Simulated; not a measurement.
# AsLa, PBE: a self-consistent calculation at fixed positions

Program: an electronic-structure code (development build), plane waves with its own PAW datasets. The cell is a known structure type with other elements put in, at an estimated volume. It was generated, and needn't be a real material.

## Input

Lengths are in Å, energies in eV and positions fractional. Keys for the starting density, mixing and convergence are left out.

```yaml
crystal:
  lattice:
    - [3.804461, 0.0, 0.0]
    - [0.0, 3.804461, 0.0]
    - [0.0, 0.0, 3.804461]
  atoms:
    - { symbol: As, position: [0.0, 0.0, 0.0] }
    - { symbol: La, position: [0.5, 0.5, 0.5] }
kpoints:
  mp_grid: { grid: [5, 5, 5], shift: [0.5, 0.5, 0.5] }
magnetization:
  spin_polarized: false
scf:
  occupations: { method: methfessel_paxton, width: 0.022 }
  lower_state_search: "off"
hamiltonian:
  pseudopotentials: { kind: paw }
  xc: pbe
basis:
  ecutwfc: 420
```

## Result

- Free energy: -11108.6462 eV per cell, -5554.3231 eV per atom (its zero depends on the PAW datasets)
- Energy extrapolated to zero smearing: -11108.6462 eV per cell
- Valence electrons: 26
- k-points at the start of the run: 10
- Spin: not polarised

Electrons near each atom are the smooth valence density's integral over a sphere (radii in Å: As 1.40, La 1.40). The spheres may overlap, only waves up to 11 Å⁻¹ are summed, and the values aren't ionic charges.

| Atom | Electrons |
|---|---|
| As 1 | 14.06 |
| La 2 | 8.17 |

Long-wave Fourier components of the smooth valence density, as its integral over the cell times exp(-iG·r), in electrons:

| h k l | d, Å | Re | Im |
|---|---|---|---|
| 0 0 1 | 3.804 | 6.07 | 0.00 |
| 0 1 0 | 3.804 | 6.07 | 0.00 |
| 1 0 0 | 3.804 | 6.07 | 0.00 |
| 0 1 1 | 2.690 | 12.6 | 0.00 |
| 0 1 -1 | 2.690 | 12.6 | 0.00 |
| 1 0 1 | 2.690 | 12.6 | 0.00 |
| 1 0 -1 | 2.690 | 12.6 | 0.00 |
| 1 1 0 | 2.690 | 12.6 | 0.00 |
| 1 -1 0 | 2.690 | 12.6 | 0.00 |
| 1 1 1 | 2.196 | 5.65 | 0.00 |
| 1 1 -1 | 2.196 | 5.65 | 0.00 |
| 1 -1 1 | 2.196 | 5.65 | 0.00 |
| 1 -1 -1 | 2.196 | 5.65 | 0.00 |
| 0 0 2 | 1.902 | 7.80 | 0.00 |

This state isn't known to be the ground state.
